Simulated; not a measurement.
# Si2Al3Zr2, HSE06: a self-consistent calculation at fixed positions

Program: an electronic-structure code (development build), plane waves with its own PAW datasets. The cell is a known structure type with other elements put in, then strained and with its atoms displaced. It was generated, and needn't be a real material.

## Input

Lengths are in Å, energies in eV and positions fractional. Keys for the starting density, mixing and convergence are left out.

```yaml
crystal:
  lattice:
    - [-0.042552, 3.827046, 0.085367]
    - [4.83422, -1.967057, -0.03595]
    - [1.179615, -0.150182, -6.266996]
  atoms:
    - { symbol: Si, position: [0.973727, 0.185934, 0.36518] }
    - { symbol: Si, position: [0.858427, 0.772467, 0.644713] }
    - { symbol: Al, position: [0.300368, 0.679651, 0.841969] }
    - { symbol: Al, position: [0.722222, 0.41215, 0.123139] }
    - { symbol: Zr, position: [0.664124, 0.240238, 0.664424] }
    - { symbol: Zr, position: [0.446806, 0.748382, 0.306065] }
    - { symbol: Al, position: [0.972373, 0.979505, 0.976651] }
kpoints:
  mp_grid: { grid: [3, 2, 2], shift: [0, 0, 0] }
magnetization:
  spin_polarized: false
scf:
  occupations: { method: fermi_dirac }
hamiltonian:
  pseudopotentials: { kind: paw }
  xc: hse06
basis:
  ecutwfc: 420
```

## Result

The hybrid ran on the mesh above. Its free energy and density were then corrected to a 5×4×3 mesh, by adding the change that a PBE run showed between the two meshes.

- Free energy: -11258.7949 eV per cell, -1608.3993 eV per atom (its zero depends on the PAW datasets)
- Valence electrons: 41
- k-points at the start of the run: 8
- Spin: not polarised

Electrons near each atom are the smooth valence density's integral over a sphere (radii in Å: Si 1.40, Al 1.40, Zr 1.40). The spheres may overlap, only waves up to 11 Å⁻¹ are summed, and the values aren't ionic charges.

| Atom | Electrons |
|---|---|
| Si 1 | 3.92 |
| Si 2 | 3.97 |
| Al 3 | 2.64 |
| Al 4 | 2.38 |
| Zr 5 | 10.27 |
| Zr 6 | 10.22 |
| Al 7 | 2.38 |

Long-wave Fourier components of the smooth valence density, as its integral over the cell times exp(-iG·r), in electrons:

| h k l | d, Å | Re | Im |
|---|---|---|---|
| 0 0 1 | 6.264 | -7.71 | -0.10 |
| 0 1 0 | 4.731 | 1.24 | 1.00 |
| 0 1 1 | 4.159 | 9.12 | 2.36 |
| 1 -1 0 | 3.562 | -6.93 | 4.17 |
| 1 0 0 | 3.528 | -7.14 | 5.59 |
| 0 1 -1 | 3.481 | -9.68 | 0.92 |
| 1 -1 -1 | 3.254 | -6.09 | 1.31 |
| 0 0 2 | 3.132 | -7.88 | -1.26 |
| 1 0 1 | 3.111 | -3.28 | -0.10 |
| 1 0 -1 | 3.039 | 8.74 | -4.94 |
| 1 -1 1 | 2.960 | 10.8 | -3.29 |
| 0 1 2 | 2.864 | -6.95 | -1.58 |
| 1 -1 -2 | 2.492 | 8.74 | -4.58 |
| 1 -2 0 | 2.450 | 5.63 | -2.80 |

This state isn't known to be the ground state.
